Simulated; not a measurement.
# SeSb3, r2SCAN: a self-consistent calculation at fixed positions

Program: an electronic-structure code (development build), plane waves with its own PAW datasets. The cell is a known structure type with other elements put in, at an estimated volume. It was generated, and needn't be a real material.

## Input

Lengths are in Å, energies in eV and positions fractional. Keys for the starting density, mixing and convergence are left out.

```yaml
crystal:
  lattice:
    - [4.718834, 0.0, 0.0]
    - [0.0, 4.718834, 0.0]
    - [0.0, 0.0, 4.718834]
  atoms:
    - { symbol: Se, position: [0.0, 0.0, 0.0] }
    - { symbol: Sb, position: [0.0, 0.5, 0.5] }
    - { symbol: Sb, position: [0.5, 0.0, 0.5] }
    - { symbol: Sb, position: [0.5, 0.5, 0.0] }
kpoints:
  mp_grid: { grid: [4, 4, 4], shift: [0.0, 0.0, 0.0] }
magnetization:
  spin_polarized: false
scf:
  occupations: { method: fermi_dirac }
  lower_state_search: "off"
hamiltonian:
  pseudopotentials: { kind: paw }
  xc: r2scan
basis:
  ecutwfc: 500
```

## Result

- Free energy: -24973.5296 eV per cell, -6243.3824 eV per atom (its zero depends on the PAW datasets)
- Energy extrapolated to zero smearing: -24973.4843 eV per cell
- Valence electrons: 61
- k-points at the start of the run: 10
- Spin: not polarised

Electrons near each atom are the smooth valence density's integral over a sphere (radii in Å: Se 1.40, Sb 1.40). The spheres may overlap, only waves up to 11 Å⁻¹ are summed, and the values aren't ionic charges.

| Atom | Electrons |
|---|---|
| Se 1 | 14.79 |
| Sb 2 | 12.90 |
| Sb 3 | 12.90 |
| Sb 4 | 12.90 |

Long-wave Fourier components of the smooth valence density, as its integral over the cell times exp(-iG·r), in electrons:

| h k l | d, Å | Re | Im |
|---|---|---|---|
| 0 0 1 | 4.719 | 1.77 | 0.00 |
| 0 1 0 | 4.719 | 1.77 | 0.00 |
| 1 0 0 | 4.719 | 1.77 | 0.00 |
| 0 1 1 | 3.337 | 2.02 | 0.00 |
| 0 1 -1 | 3.337 | 2.02 | 0.00 |
| 1 0 1 | 3.337 | 2.02 | 0.00 |
| 1 0 -1 | 3.337 | 2.02 | 0.00 |
| 1 1 0 | 3.337 | 2.02 | 0.00 |
| 1 -1 0 | 3.337 | 2.02 | 0.00 |
| 1 1 1 | 2.724 | 34.4 | 0.00 |
| 1 1 -1 | 2.724 | 34.4 | 0.00 |
| 1 -1 1 | 2.724 | 34.4 | 0.00 |
| 1 -1 -1 | 2.724 | 34.4 | 0.00 |
| 0 0 2 | 2.359 | 30.1 | 0.00 |

This state isn't known to be the ground state.
